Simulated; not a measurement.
# Lu2Cs2Se6Zn2, PBE: a self-consistent calculation at fixed positions

Program: an electronic-structure code (development build), plane waves with its own PAW datasets. The cell is a known structure type with other elements put in, then strained and with its atoms displaced. It was generated, and needn't be a real material.

## Input

Lengths are in Å, energies in eV and positions fractional. Keys for the starting density, mixing and convergence are left out.

```yaml
crystal:
  lattice:
    - [4.037402, -0.020967, 0.007137]
    - [2.059126, -7.867011, -0.26436]
    - [-0.018813, -0.366313, -11.243846]
  atoms:
    - { symbol: Lu, position: [0.013767, 0.996803, 0.001915] }
    - { symbol: Lu, position: [0.993428, 0.996048, 0.50315] }
    - { symbol: Cs, position: [0.745733, 0.519681, 0.767086] }
    - { symbol: Cs, position: [0.279656, 0.473096, 0.247542] }
    - { symbol: Se, position: [0.365169, 0.246622, 0.947967] }
    - { symbol: Se, position: [0.614736, 0.767226, 0.443285] }
    - { symbol: Se, position: [0.61432, 0.762913, 0.053802] }
    - { symbol: Se, position: [0.374033, 0.241396, 0.560605] }
    - { symbol: Se, position: [0.017972, 0.89923, 0.75418] }
    - { symbol: Se, position: [0.96117, 0.118238, 0.254004] }
    - { symbol: Zn, position: [0.48981, 0.074144, 0.748654] }
    - { symbol: Zn, position: [0.540258, 0.930669, 0.249803] }
kpoints:
  mp_grid: { grid: [5, 3, 2], shift: [0.0, 0.5, 0.5] }
magnetization:
  spin_polarized: false
scf:
  occupations: { method: fermi_dirac }
  lower_state_search: "off"
hamiltonian:
  pseudopotentials: { kind: paw }
  xc: pbe
basis:
  ecutwfc: 420
```

## Result

- Free energy: -80274.8099 eV per cell, -6689.5675 eV per atom (its zero depends on the PAW datasets)
- Energy extrapolated to zero smearing: -80274.8098 eV per cell
- Valence electrons: 188
- k-points at the start of the run: 15
- Spin: not polarised

Electrons near each atom are the smooth valence density's integral over a sphere (radii in Å: Lu 1.40, Cs 1.40, Se 1.40, Zn 1.40). The spheres may overlap, only waves up to 11 Å⁻¹ are summed, and the values aren't ionic charges.

| Atom | Electrons |
|---|---|
| Lu 1 | 22.76 |
| Lu 2 | 22.73 |
| Cs 3 | 6.69 |
| Cs 4 | 6.70 |
| Se 5 | 15.04 |
| Se 6 | 15.10 |
| Se 7 | 15.09 |
| Se 8 | 15.07 |
| Se 9 | 15.22 |
| Se 10 | 15.12 |
| Zn 11 | 11.41 |
| Zn 12 | 11.28 |

Long-wave Fourier components of the smooth valence density, as its integral over the cell times exp(-iG·r), in electrons:

| h k l | d, Å | Re | Im |
|---|---|---|---|
| 0 0 1 | 11.225 | 1.31 | 0.34 |
| 0 1 0 | 7.843 | 79.1 | -1.03 |
| 0 1 1 | 6.640 | 7.45 | 0.80 |
| 0 1 -1 | 6.237 | -10.7 | -0.17 |
| 0 0 2 | 5.612 | 25.3 | 0.26 |
| 0 1 2 | 4.715 | 14.4 | 1.31 |
| 0 1 -2 | 4.427 | 16.9 | 4.12 |
| 0 2 0 | 3.922 | 14.1 | 4.12 |
| 1 1 0 | 3.920 | 4.92 | 1.44 |
| 1 0 0 | 3.900 | 7.72 | 0.79 |
| 0 2 1 | 3.781 | -4.77 | 2.75 |
| 0 0 3 | 3.742 | 0.93 | 0.84 |
| 1 1 1 | 3.716 | -20.5 | -3.23 |
| 1 0 -1 | 3.707 | -10.4 | -4.07 |

This state isn't known to be the ground state.
